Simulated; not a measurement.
# PbGeS4Li2, PBE: a self-consistent calculation at fixed positions

Program: an electronic-structure code (development build), plane waves with its own PAW datasets. The cell is a crystal's, with a point defect. It was generated, and needn't be a real material.

## Input

Lengths are in Å, energies in eV and positions fractional. Keys for the starting density, mixing and convergence are left out.

```yaml
crystal:
  lattice:
    - [-3.247425, 3.320406, 3.884866]
    - [3.364888, -3.142498, 3.834064]
    - [3.281729, 3.176803, -3.735338]
  atoms:
    - { symbol: Pb, position: [0.01305, 0.006379, 0.006756] }
    - { symbol: Ge, position: [0.486649, 0.482497, 0.99431] }
    - { symbol: S, position: [0.488948, 0.462554, 0.610364] }
    - { symbol: S, position: [0.539181, 0.136507, 0.993525] }
    - { symbol: S, position: [0.843189, 0.846499, 0.398805] }
    - { symbol: Li, position: [0.137401, 0.539378, 0.957063] }
    - { symbol: S, position: [0.761888, 0.257709, 0.518833] }
    - { symbol: Li, position: [0.293871, 0.751962, 0.502108] }
kpoints:
  mp_grid: { grid: [4, 4, 4], shift: [0.0, 0.5, 0.5] }
magnetization:
  spin_polarized: false
scf:
  occupations: { method: fermi_dirac }
  lower_state_search: "off"
hamiltonian:
  pseudopotentials: { kind: paw }
  xc: pbe
basis:
  ecutwfc: 420
```

## Result

- Free energy: -20219.7897 eV per cell, -2527.4737 eV per atom (its zero depends on the PAW datasets)
- Energy extrapolated to zero smearing: -20219.7639 eV per cell
- Valence electrons: 58
- k-points at the start of the run: 32
- Spin: not polarised

Electrons near each atom are the smooth valence density's integral over a sphere (radii in Å: Pb 1.40, Ge 1.40, S 1.32, Li 1.40). The spheres may overlap, only waves up to 11 Å⁻¹ are summed, and the values aren't ionic charges.

| Atom | Electrons |
|---|---|
| Pb 1 | 11.81 |
| Ge 2 | 13.37 |
| S 3 | 5.36 |
| S 4 | 5.38 |
| S 5 | 5.27 |
| Li 6 | 3.10 |
| S 7 | 5.19 |
| Li 8 | 2.62 |

Long-wave Fourier components of the smooth valence density, as its integral over the cell times exp(-iG·r), in electrons:

| h k l | d, Å | Re | Im |
|---|---|---|---|
| 0 1 0 | 5.109 | -2.40 | -4.16 |
| 1 0 0 | 5.082 | -6.31 | 3.11 |
| 1 0 -1 | 4.961 | -4.75 | -2.55 |
| 0 1 -1 | 4.858 | -2.38 | 0.96 |
| 0 0 1 | 4.665 | 15.3 | 1.66 |
| 1 -1 0 | 4.622 | 18.6 | -1.73 |
| 1 1 -1 | 3.855 | 9.54 | 0.40 |
| 1 -1 -1 | 3.322 | 14.4 | -0.46 |
| 1 -1 1 | 3.246 | 14.2 | -2.29 |
| 1 1 0 | 3.054 | 20.8 | 7.52 |
| 2 0 -1 | 2.978 | 19.9 | -7.85 |
| 0 2 -1 | 2.943 | 20.1 | -6.95 |
| 1 1 -2 | 2.896 | 21.5 | 8.96 |
| 0 1 1 | 2.816 | 0.03 | -6.67 |

This state isn't known to be the ground state.
